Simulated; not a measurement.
# Cr7AsTi4, a composed functional: a self-consistent calculation at fixed positions

Program: an electronic-structure code (development build), plane waves with its own PAW datasets. The cell is a crystal's, with a point defect. It was generated, and needn't be a real material.

## Input

Lengths are in Å, energies in eV and positions fractional. Keys for the starting density, mixing and convergence are left out.

```yaml
crystal:
  lattice:
    - [5.021438, 0.169353, -0.267199]
    - [-2.364055, 4.481807, 0.232545]
    - [-0.433684, 0.185439, 8.204514]
  atoms:
    - { symbol: Cr, position: [0.805066, 0.663473, 0.26549] }
    - { symbol: Cr, position: [0.172387, 0.827583, 0.732516] }
    - { symbol: Cr, position: [0.32675, 0.151772, 0.237918] }
    - { symbol: As, position: [0.172467, 0.323532, 0.752992] }
    - { symbol: Cr, position: [0.85105, 0.177634, 0.259345] }
    - { symbol: Cr, position: [0.669721, 0.840046, 0.714107] }
    - { symbol: Cr, position: [0.031677, 0.021795, 0.010907] }
    - { symbol: Cr, position: [0.002794, 0.019427, 0.490562] }
    - { symbol: Ti, position: [0.339545, 0.723367, 0.048143] }
    - { symbol: Ti, position: [0.67748, 0.344557, 0.559722] }
    - { symbol: Ti, position: [0.310299, 0.668689, 0.40807] }
    - { symbol: Ti, position: [0.672803, 0.356472, 0.946119] }
kpoints:
  mp_grid: { grid: [4, 4, 3], shift: [0.0, 0.0, 0.0] }
magnetization:
  spin_polarized: false
scf:
  occupations: { method: fermi_dirac }
  lower_state_search: "off"
hamiltonian:
  pseudopotentials: { kind: paw }
  xc: { exchange: { pbe: 0.51, rpw86: 0.49 }, correlation: pbe }
basis:
  ecutwfc: 420
```

## Result

- Free energy: -38634.7015 eV per cell, -3219.5585 eV per atom (its zero depends on the PAW datasets)
- Energy extrapolated to zero smearing: -38634.4731 eV per cell
- Valence electrons: 161
- k-points at the start of the run: 26
- Spin: not polarised

Electrons near each atom are the smooth valence density's integral over a sphere (radii in Å: Cr 1.40, As 1.40, Ti 1.40). The spheres may overlap, only waves up to 11 Å⁻¹ are summed, and the values aren't ionic charges.

| Atom | Electrons |
|---|---|
| Cr 1 | 13.52 |
| Cr 2 | 13.58 |
| Cr 3 | 13.69 |
| As 4 | 14.33 |
| Cr 5 | 13.73 |
| Cr 6 | 13.47 |
| Cr 7 | 13.63 |
| Cr 8 | 13.81 |
| Ti 9 | 10.77 |
| Ti 10 | 10.77 |
| Ti 11 | 10.81 |
| Ti 12 | 10.69 |

Long-wave Fourier components of the smooth valence density, as its integral over the cell times exp(-iG·r), in electrons:

| h k l | d, Å | Re | Im |
|---|---|---|---|
| 0 0 1 | 8.163 | -3.75 | -2.76 |
| 0 1 0 | 4.555 | 17.8 | -1.57 |
| 1 0 0 | 4.511 | 16.9 | -3.43 |
| 1 -1 0 | 4.255 | 14.8 | -1.18 |
| 0 0 2 | 4.081 | -19.1 | -2.69 |
| 1 0 -1 | 4.077 | -10.4 | -5.17 |
| 0 1 1 | 4.064 | -5.77 | -4.48 |
| 1 -1 -1 | 3.965 | 6.15 | -3.74 |
| 0 1 -1 | 3.896 | 6.52 | -0.34 |
| 1 0 1 | 3.832 | 4.97 | -6.46 |
| 1 -1 1 | 3.607 | -8.32 | -3.95 |
| 1 0 -2 | 3.143 | -1.30 | -1.17 |
| 1 -1 -2 | 3.131 | -1.21 | -2.81 |
| 0 1 2 | 3.117 | 2.12 | -8.68 |

This state isn't known to be the ground state.
